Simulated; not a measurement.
# EuSi3Al4, a composed functional: a self-consistent calculation at fixed positions

Program: an electronic-structure code (development build), plane waves with its own PAW datasets. The cell is a known structure type with other elements put in, then strained and with its atoms displaced. It was generated, and needn't be a real material.

## Input

Lengths are in Å, energies in eV and positions fractional. Keys for the starting density, mixing and convergence are left out.

```yaml
crystal:
  lattice:
    - [4.191127, 0.058688, -0.004428]
    - [0.058688, 4.216487, 0.021659]
    - [-0.008788, 0.042991, 8.289434]
  atoms:
    - { symbol: Eu, position: [0.9512, 0.042412, 0.477328] }
    - { symbol: Si, position: [0.95687, 0.977016, 0.940078] }
    - { symbol: Al, position: [0.006312, 0.474255, 0.157858] }
    - { symbol: Al, position: [0.499859, 0.998869, 0.187383] }
    - { symbol: Al, position: [0.973389, 0.543191, 0.817485] }
    - { symbol: Al, position: [0.55211, 0.973307, 0.805776] }
    - { symbol: Si, position: [0.525111, 0.479899, 0.337821] }
    - { symbol: Si, position: [0.484314, 0.523972, 0.613579] }
kpoints:
  mp_grid: { grid: [4, 4, 2], shift: [0.0, 0.0, 0.0] }
magnetization:
  spin_polarized: false
scf:
  occupations: { method: fermi_dirac, width: 0.0176 }
  lower_state_search: standard
hamiltonian:
  pseudopotentials: { kind: paw }
  xc: { exchange: r2scan, correlation: pbesol }
basis:
  ecutwfc: 500
```

## Result

- Free energy: -12875.6853 eV per cell, -1609.4607 eV per atom (its zero depends on the PAW datasets)
- Energy extrapolated to zero smearing: -12875.6824 eV per cell
- Valence electrons: 41
- k-points at the start of the run: 20
- Spin: not polarised

Electrons near each atom are the smooth valence density's integral over a sphere (radii in Å: Eu 1.40, Si 1.40, Al 1.40). The spheres may overlap, only waves up to 11 Å⁻¹ are summed, and the values aren't ionic charges.

| Atom | Electrons |
|---|---|
| Eu 1 | 14.80 |
| Si 2 | 3.91 |
| Al 3 | 2.08 |
| Al 4 | 2.16 |
| Al 5 | 2.45 |
| Al 6 | 2.52 |
| Si 7 | 3.71 |
| Si 8 | 3.54 |

Long-wave Fourier components of the smooth valence density, as its integral over the cell times exp(-iG·r), in electrons:

| h k l | d, Å | Re | Im |
|---|---|---|---|
| 0 0 1 | 8.289 | -12.4 | -1.39 |
| 0 1 0 | 4.215 | 9.80 | -2.48 |
| 1 0 0 | 4.190 | 9.53 | 5.12 |
| 0 0 2 | 4.144 | 9.33 | 4.48 |
| 0 1 1 | 3.773 | -8.68 | 2.71 |
| 1 0 -1 | 3.743 | -6.63 | -2.39 |
| 0 1 -1 | 3.742 | -5.55 | 3.88 |
| 1 0 1 | 3.736 | -6.40 | -3.24 |
| 1 1 0 | 3.014 | 10.9 | 0.93 |
| 0 1 2 | 2.971 | 10.2 | 1.27 |
| 1 0 -2 | 2.950 | 11.4 | -0.70 |
| 1 0 2 | 2.943 | 8.29 | 6.03 |
| 0 1 -2 | 2.940 | 8.94 | -5.86 |
| 1 -1 0 | 2.931 | 9.23 | 5.37 |

This state isn't known to be the ground state.
